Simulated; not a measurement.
# O6Ba2B2Ca, PBE: a self-consistent calculation at fixed positions

Program: an electronic-structure code (development build), plane waves with its own PAW datasets. The cell matches entry 1510656 of the Crystallography Open Database, at 1.022 times its volume per atom.

## Input

Lengths are in Å, energies in eV and positions fractional. Keys for the starting density, mixing and convergence are left out.

```yaml
crystal:
  lattice:
    - [0.0, 5.472032, 0.0]
    - [4.853507, -2.736016, 0.0]
    - [-1.574388, 2.736016, -5.824249]
  atoms:
    - { symbol: O, position: [0.278, 0.378, 0.822] }
    - { symbol: O, position: [0.722, 0.622, 0.178] }
    - { symbol: Ba, position: [0.21117, 0.73919, 0.31685] }
    - { symbol: Ba, position: [0.78883, 0.26081, 0.68315] }
    - { symbol: O, position: [0.297, 0.7617, 0.7257] }
    - { symbol: O, position: [0.261, 0.2383, 0.2743] }
    - { symbol: O, position: [0.703, 0.2383, 0.2743] }
    - { symbol: O, position: [0.739, 0.7617, 0.7257] }
    - { symbol: B, position: [0.437, 0.626, 0.752] }
    - { symbol: B, position: [0.563, 0.374, 0.248] }
    - { symbol: Ca, position: [0.0, 0.0, 0.0] }
kpoints:
  mp_grid: { grid: [4, 4, 3], shift: [0.5, 0.5, 0.5] }
magnetization:
  spin_polarized: false
scf:
  occupations: { method: fermi_dirac }
  lower_state_search: "off"
hamiltonian:
  pseudopotentials: { kind: paw }
  xc: pbe
basis:
  ecutwfc: 420
```

## Result

- Free energy: -17448.9564 eV per cell, -1586.2688 eV per atom (its zero depends on the PAW datasets)
- Energy extrapolated to zero smearing: -17448.9564 eV per cell
- Valence electrons: 72
- k-points at the start of the run: 24
- Spin: not polarised

Electrons near each atom are the smooth valence density's integral over a sphere (radii in Å: O 0.95, Ba 1.40, B 1.15, Ca 1.40). The spheres may overlap, only waves up to 11 Å⁻¹ are summed, and the values aren't ionic charges.

| Atom | Electrons |
|---|---|
| O 1 | 5.84 |
| O 2 | 5.84 |
| Ba 3 | 7.38 |
| Ba 4 | 7.38 |
| O 5 | 5.84 |
| O 6 | 5.84 |
| O 7 | 5.84 |
| O 8 | 5.84 |
| B 9 | 5.15 |
| B 10 | 5.15 |
| Ca 11 | 8.65 |

Long-wave Fourier components of the smooth valence density, as its integral over the cell times exp(-iG·r), in electrons:

| h k l | d, Å | Re | Im |
|---|---|---|---|
| 0 0 1 | 5.824 | 3.91 | 0.00 |
| 0 1 0 | 4.685 | -2.40 | 0.00 |
| 1 0 0 | 4.594 | 1.03 | 0.00 |
| 1 -1 1 | 4.594 | 1.03 | 0.00 |
| 0 1 -1 | 4.229 | 10.6 | 0.00 |
| 1 0 1 | 4.191 | 6.37 | 0.00 |
| 1 -1 0 | 4.191 | 6.37 | 0.00 |
| 0 1 1 | 3.259 | -4.63 | 0.00 |
| 1 0 -1 | 3.215 | 2.89 | 0.00 |
| 1 -1 2 | 3.215 | 2.89 | 0.00 |
| 0 0 2 | 2.912 | -23.8 | 0.00 |
| 0 1 -2 | 2.826 | 4.37 | 0.00 |
| 1 0 2 | 2.823 | 21.7 | 0.00 |
| 1 -1 -1 | 2.823 | 21.7 | 0.00 |

This state isn't known to be the ground state.
